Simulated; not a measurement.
# I2Li2O4H8, a composed functional: a self-consistent calculation at fixed positions

Program: an electronic-structure code (development build), plane waves with its own PAW datasets. The cell is disordered. It was generated, and needn't be a real material.

## Input

Lengths are in Å, energies in eV and positions fractional. Keys for the starting density, mixing and convergence are left out.

```yaml
crystal:
  lattice:
    - [5.998078, 0.454561, 0.154806]
    - [-0.567899, 5.602412, -0.57881]
    - [-0.04834, 0.397708, 6.89577]
  atoms:
    - { symbol: I, position: [0.926773, 0.897906, 0.661024] }
    - { symbol: I, position: [0.669148, 0.018975, 0.242905] }
    - { symbol: Li, position: [0.427518, 0.112027, 0.696546] }
    - { symbol: Li, position: [0.527215, 0.614412, 0.910118] }
    - { symbol: O, position: [0.906956, 0.406097, 0.738142] }
    - { symbol: O, position: [0.147245, 0.379843, 0.480278] }
    - { symbol: O, position: [0.211755, 0.614139, 0.219655] }
    - { symbol: O, position: [0.587635, 0.459799, 0.452198] }
    - { symbol: H, position: [0.072029, 0.475985, 0.980494] }
    - { symbol: H, position: [0.03532, 0.170088, 0.959574] }
    - { symbol: H, position: [0.275303, 0.651058, 0.634647] }
    - { symbol: H, position: [0.053711, 0.91676, 0.086423] }
    - { symbol: H, position: [0.282145, 0.291122, 0.028176] }
    - { symbol: H, position: [0.8937, 0.393679, 0.15854] }
    - { symbol: H, position: [0.09996, 0.200393, 0.201354] }
    - { symbol: H, position: [0.355243, 0.312394, 0.263002] }
kpoints:
  mp_grid: { grid: [3, 3, 3], shift: [0.0, 0.5, 0.0] }
magnetization:
  spin_polarized: false
scf:
  occupations: { method: gaussian, width: 0.0855 }
  lower_state_search: "off"
hamiltonian:
  pseudopotentials: { kind: paw }
  xc: { exchange: { pbe: 0.21, slater: 0.79 }, correlation: pbe }
basis:
  ecutwfc: 420
```

## Result

- Free energy: -17384.1714 eV per cell, -1086.5107 eV per atom (its zero depends on the PAW datasets)
- Energy extrapolated to zero smearing: -17384.1505 eV per cell
- Valence electrons: 72
- k-points at the start of the run: 14
- Spin: not polarised

Electrons near each atom are the smooth valence density's integral over a sphere (radii in Å: I 1.40, Li 1.40, O 0.95, H 0.66). The spheres may overlap, only waves up to 11 Å⁻¹ are summed, and the values aren't ionic charges.

| Atom | Electrons |
|---|---|
| I 1 | 14.82 |
| I 2 | 14.86 |
| Li 3 | 2.22 |
| Li 4 | 2.23 |
| O 5 | 5.17 |
| O 6 | 5.13 |
| O 7 | 5.16 |
| O 8 | 5.16 |
| H 9 | 0.38 |
| H 10 | 0.40 |
| H 11 | 0.37 |
| H 12 | 0.39 |
| H 13 | 0.46 |
| H 14 | 0.38 |
| H 15 | 0.39 |
| H 16 | 0.36 |

Long-wave Fourier components of the smooth valence density, as its integral over the cell times exp(-iG·r), in electrons:

| h k l | d, Å | Re | Im |
|---|---|---|---|
| 0 0 1 | 6.899 | -13.2 | -3.06 |
| 1 0 0 | 6.013 | 8.99 | 11.6 |
| 0 1 0 | 5.653 | 6.30 | -0.33 |
| 1 0 1 | 4.583 | -4.78 | 14.4 |
| 1 0 -1 | 4.485 | -3.37 | -19.1 |
| 0 1 -1 | 4.470 | 5.50 | 3.20 |
| 0 1 1 | 4.282 | -2.23 | -0.77 |
| 1 -1 0 | 4.175 | 1.90 | 12.6 |
| 1 1 0 | 4.065 | 0.05 | 20.2 |
| 1 -1 1 | 3.650 | 6.10 | 16.0 |
| 1 1 -1 | 3.528 | -11.4 | -8.85 |
| 1 -1 -1 | 3.499 | -21.3 | -10.8 |
| 1 1 1 | 3.477 | 8.44 | -1.72 |
| 0 0 2 | 3.450 | -16.5 | -10.9 |

This state isn't known to be the ground state.
